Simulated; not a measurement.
# LaS3, a composed functional: a self-consistent calculation at fixed positions

Program: an electronic-structure code (development build), plane waves with its own PAW datasets. The cell is a known structure type with other elements put in, at an estimated volume. It was generated, and needn't be a real material.

## Input

Lengths are in Å, energies in eV and positions fractional. Keys for the starting density, mixing and convergence are left out.

```yaml
crystal:
  lattice:
    - [4.542269, 0.0, 0.0]
    - [0.0, 4.542269, 0.0]
    - [0.0, 0.0, 4.542269]
  atoms:
    - { symbol: La, position: [0.0, 0.0, 0.0] }
    - { symbol: S, position: [0.0, 0.5, 0.5] }
    - { symbol: S, position: [0.5, 0.0, 0.5] }
    - { symbol: S, position: [0.5, 0.5, 0.0] }
kpoints:
  mp_grid: { grid: [4, 4, 4], shift: [0.5, 0.5, 0.5] }
magnetization:
  spin_polarized: false
scf:
  occupations: { method: fermi_dirac }
  lower_state_search: "off"
hamiltonian:
  pseudopotentials: { kind: paw }
  xc:
    exchange: { pbe: { weight: 1.0, kappa: 1.127, mu: 0.2696 } }
    correlation: { pbe: { weight: 1.0, beta: 0.0499 } }
basis:
  ecutwfc: 420
```

## Result

- Free energy: -9068.5426 eV per cell, -2267.1356 eV per atom (its zero depends on the PAW datasets)
- Energy extrapolated to zero smearing: -9068.4814 eV per cell
- Valence electrons: 29
- k-points at the start of the run: 4
- Spin: not polarised

Electrons near each atom are the smooth valence density's integral over a sphere (radii in Å: La 1.40, S 1.32). The spheres may overlap, only waves up to 11 Å⁻¹ are summed, and the values aren't ionic charges.

| Atom | Electrons |
|---|---|
| La 1 | 8.05 |
| S 2 | 5.07 |
| S 3 | 5.07 |
| S 4 | 5.07 |

Long-wave Fourier components of the smooth valence density, as its integral over the cell times exp(-iG·r), in electrons:

| h k l | d, Å | Re | Im |
|---|---|---|---|
| 0 0 1 | 4.542 | 2.42 | 0.00 |
| 0 1 0 | 4.542 | 2.42 | 0.00 |
| 1 0 0 | 4.542 | 2.42 | 0.00 |
| 0 1 1 | 3.212 | 1.45 | 0.00 |
| 0 1 -1 | 3.212 | 1.45 | 0.00 |
| 1 0 1 | 3.212 | 1.45 | 0.00 |
| 1 0 -1 | 3.212 | 1.45 | 0.00 |
| 1 1 0 | 3.212 | 1.45 | 0.00 |
| 1 -1 0 | 3.212 | 1.45 | 0.00 |
| 1 1 1 | 2.623 | 9.03 | 0.00 |
| 1 1 -1 | 2.623 | 9.03 | 0.00 |
| 1 -1 1 | 2.623 | 9.03 | 0.00 |
| 1 -1 -1 | 2.623 | 9.03 | 0.00 |
| 0 0 2 | 2.271 | 6.08 | 0.00 |

This state isn't known to be the ground state.
